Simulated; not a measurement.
# Cu2Bi2Ba2, a composed functional: a self-consistent calculation at fixed positions

Program: an electronic-structure code (development build), plane waves with its own PAW datasets. The cell matches entry 1527798 of the Crystallography Open Database, at 0.988 times its volume per atom.

## Input

Lengths are in Å, energies in eV and positions fractional. Keys for the starting density, mixing and convergence are left out.

```yaml
crystal:
  lattice:
    - [4.706266, 0.0, 0.0]
    - [-2.353133, 4.075749, 0.0]
    - [0.0, 0.0, 9.39859]
  atoms:
    - { symbol: Cu, position: [0.3333, 0.6667, 0.75], spin: 1.0 }
    - { symbol: Cu, position: [0.6666, 0.3333, 0.25], spin: 1.0 }
    - { symbol: Bi, position: [0.3333, 0.6667, 0.25], spin: 0.0 }
    - { symbol: Bi, position: [0.6666, 0.3333, 0.75], spin: 0.0 }
    - { symbol: Ba, position: [0.0, 0.0, 0.0], spin: 0.0 }
    - { symbol: Ba, position: [0.0, 0.0, 0.5], spin: 0.0 }
kpoints:
  mp_grid: { grid: [3, 3, 1], shift: [0, 0, 0] }
magnetization:
  spin_polarized: true
scf:
  occupations: { method: fermi_dirac }
hamiltonian:
  pseudopotentials: { kind: paw }
  xc:
    exchange: pbe
    correlation: pbe
    exx: [{ coeff: 0.267, omega: 0.944 }, { coeff: 0.121 }]
basis:
  ecutwfc: 420
```

## Result

The hybrid ran on the mesh above. Its free energy and density were then corrected to a 5×5×2 mesh, by adding the change that a PBE run showed between the two meshes.

- Free energy: -49957.3216 eV per cell, -8326.2203 eV per atom (its zero depends on the PAW datasets)
- Valence electrons: 88
- k-points at the start of the run: 4
- Spin: collinear, with every site's spin moment under 0.01 μB

Electrons near each atom are the smooth valence density's integral over a sphere (radii in Å: Cu 1.40, Bi 1.40, Ba 1.40). The spheres may overlap, only waves up to 11 Å⁻¹ are summed, and the values aren't ionic charges.

| Atom | Electrons |
|---|---|
| Cu 1 | 18.42 |
| Cu 2 | 18.42 |
| Bi 3 | 13.02 |
| Bi 4 | 13.02 |
| Ba 5 | 7.36 |
| Ba 6 | 7.36 |

Long-wave Fourier components of the smooth valence density, as the integral over the cell of the density times exp(-iG·r), in electrons:

| h k l | d, Å | Re | Im |
|---|---|---|---|
| 0 0 2 | 4.699 | -44.4 | 0.00 |
| 0 1 0 | 4.076 | -16.2 | 0.00 |
| 1 0 0 | 4.076 | -16.2 | -0.01 |
| 1 -1 0 | 4.076 | -16.2 | -0.01 |
| 0 1 1 | 3.739 | -10.6 | 0.00 |
| 0 1 -1 | 3.739 | 10.6 | 0.00 |
| 1 0 1 | 3.739 | 10.6 | 0.00 |
| 1 0 -1 | 3.739 | -10.6 | 0.00 |
| 1 -1 1 | 3.739 | -10.6 | 0.00 |
| 1 -1 -1 | 3.739 | 10.6 | 0.00 |
| 0 1 2 | 3.079 | 30.1 | 0.00 |
| 0 1 -2 | 3.079 | 30.1 | 0.00 |
| 1 0 2 | 3.079 | 30.1 | 0.01 |
| 1 0 -2 | 3.079 | 30.1 | 0.01 |

This state isn't known to be the ground state.
